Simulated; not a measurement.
# SnHgK2Se4, r2SCAN: a self-consistent calculation at fixed positions

Program: an electronic-structure code (development build), plane waves with its own PAW datasets. The cell is strained, with displaced atoms. It was generated, and needn't be a real material.

## Input

Lengths are in Å, energies in eV and positions fractional. Keys for the starting density, mixing and convergence are left out.

```yaml
crystal:
  lattice:
    - [-3.897878, 4.065213, 3.328609]
    - [3.945623, -4.199761, 3.540239]
    - [3.934494, 4.236377, -3.48481]
  atoms:
    - { symbol: Sn, position: [0.497863, 0.496669, 0.999718] }
    - { symbol: Hg, position: [0.993359, 0.995493, 0.992889] }
    - { symbol: K, position: [0.49663, 0.003865, 0.50149] }
    - { symbol: K, position: [0.005046, 0.506113, 0.503432] }
    - { symbol: Se, position: [0.566161, 0.573488, 0.666419] }
    - { symbol: Se, position: [0.440315, 0.100327, 0.003943] }
    - { symbol: Se, position: [0.904966, 0.905625, 0.348734] }
    - { symbol: Se, position: [0.088536, 0.435991, 0.003853] }
kpoints:
  mp_grid: { grid: [4, 4, 3], shift: [0.5, 0.5, 0.5] }
magnetization:
  spin_polarized: false
scf:
  occupations: { method: fermi_dirac, width: 0.0795 }
  lower_state_search: "off"
hamiltonian:
  pseudopotentials: { kind: paw }
  xc: r2scan
basis:
  ecutwfc: 500
```

## Result

- Free energy: -44870.7655 eV per cell, -5608.8457 eV per atom (its zero depends on the PAW datasets)
- Energy extrapolated to zero smearing: -44870.7655 eV per cell
- Valence electrons: 116
- k-points at the start of the run: 24
- Spin: not polarised

Electrons near each atom are the smooth valence density's integral over a sphere (radii in Å: Sn 1.40, Hg 1.40, K 1.40, Se 1.40). The spheres may overlap, only waves up to 11 Å⁻¹ are summed, and the values aren't ionic charges.

| Atom | Electrons |
|---|---|
| Sn 1 | 12.31 |
| Hg 2 | 18.61 |
| K 3 | 7.83 |
| K 4 | 7.82 |
| Se 5 | 15.08 |
| Se 6 | 15.07 |
| Se 7 | 15.05 |
| Se 8 | 15.06 |

Long-wave Fourier components of the smooth valence density, as its integral over the cell times exp(-iG·r), in electrons:

| h k l | d, Å | Re | Im |
|---|---|---|---|
| 0 0 1 | 5.740 | 27.3 | 1.03 |
| 1 -1 0 | 5.686 | 26.9 | 0.12 |
| 0 1 -1 | 5.392 | 2.96 | -1.66 |
| 0 1 0 | 5.213 | 3.15 | 0.68 |
| 1 0 0 | 5.192 | 3.29 | 1.18 |
| 1 0 -1 | 5.140 | 2.97 | 0.63 |
| 1 -1 1 | 4.148 | 9.24 | 1.30 |
| 1 -1 -1 | 3.940 | 9.79 | -1.64 |
| 1 1 -1 | 3.432 | -12.6 | -0.15 |
| 0 1 -2 | 3.285 | 7.64 | -35.1 |
| 1 -2 1 | 3.283 | 6.43 | -32.1 |
| 1 0 1 | 3.210 | 4.42 | -31.6 |
| 1 -2 0 | 3.189 | 7.26 | -34.3 |
| 2 -1 0 | 3.174 | 4.88 | 34.1 |

This state isn't known to be the ground state.
